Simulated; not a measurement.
# LaFeGe3, r2SCAN: a self-consistent calculation at fixed positions

Program: an electronic-structure code (development build), plane waves with its own PAW datasets. The cell matches entry 2204979 of the Crystallography Open Database, at 0.993 times its volume per atom.

## Input

Lengths are in Å, energies in eV and positions fractional. Keys for the starting density, mixing and convergence are left out.

```yaml
crystal:
  lattice:
    - [0.0, 4.355879, 0.0]
    - [4.355879, 0.0, 0.0]
    - [2.17794, 2.17794, -4.974741]
  atoms:
    - { symbol: La, position: [0.0, 0.0, 0.0] }
    - { symbol: Fe, position: [0.6636, 0.6636, 0.6728] }
    - { symbol: Ge, position: [0.43307, 0.43307, 0.13386] }
    - { symbol: Ge, position: [0.75686, 0.25686, 0.48628] }
    - { symbol: Ge, position: [0.25686, 0.75686, 0.48628] }
kpoints:
  mp_grid: { grid: [5, 5, 4], shift: [0.0, 0.0, 0.5] }
magnetization:
  spin_polarized: false
scf:
  occupations: { method: fermi_dirac }
  lower_state_search: "off"
hamiltonian:
  pseudopotentials: { kind: paw }
  xc: r2scan
basis:
  ecutwfc: 500
```

## Result

- Free energy: -23661.4466 eV per cell, -4732.2893 eV per atom (its zero depends on the PAW datasets)
- Energy extrapolated to zero smearing: -23661.4061 eV per cell
- Valence electrons: 69
- k-points at the start of the run: 30
- Spin: not polarised

Electrons near each atom are the smooth valence density's integral over a sphere (radii in Å: La 1.40, Fe 1.40, Ge 1.40). The spheres may overlap, only waves up to 11 Å⁻¹ are summed, and the values aren't ionic charges.

| Atom | Electrons |
|---|---|
| La 1 | 8.27 |
| Fe 2 | 16.13 |
| Ge 3 | 13.06 |
| Ge 4 | 13.05 |
| Ge 5 | 13.05 |

Long-wave Fourier components of the smooth valence density, as its integral over the cell times exp(-iG·r), in electrons:

| h k l | d, Å | Re | Im |
|---|---|---|---|
| 0 0 1 | 4.975 | -15.1 | 1.47 |
| 0 1 0 | 3.990 | -11.1 | 6.81 |
| 0 1 1 | 3.990 | -11.1 | -6.81 |
| 1 0 0 | 3.990 | -11.1 | 6.81 |
| 1 0 1 | 3.990 | -11.1 | -6.81 |
| 1 -1 0 | 3.080 | 5.96 | 0.00 |
| 1 1 1 | 3.080 | 5.96 | 0.00 |
| 0 1 2 | 2.639 | 10.9 | 7.93 |
| 1 0 2 | 2.639 | 10.9 | 7.93 |
| 1 0 -1 | 2.639 | 10.9 | -7.93 |
| 0 1 -1 | 2.639 | 10.9 | -7.93 |
| 1 -1 1 | 2.619 | 21.8 | 4.19 |
| 1 -1 -1 | 2.619 | 21.8 | -4.19 |
| 1 1 0 | 2.619 | 21.8 | -4.20 |

This state isn't known to be the ground state.
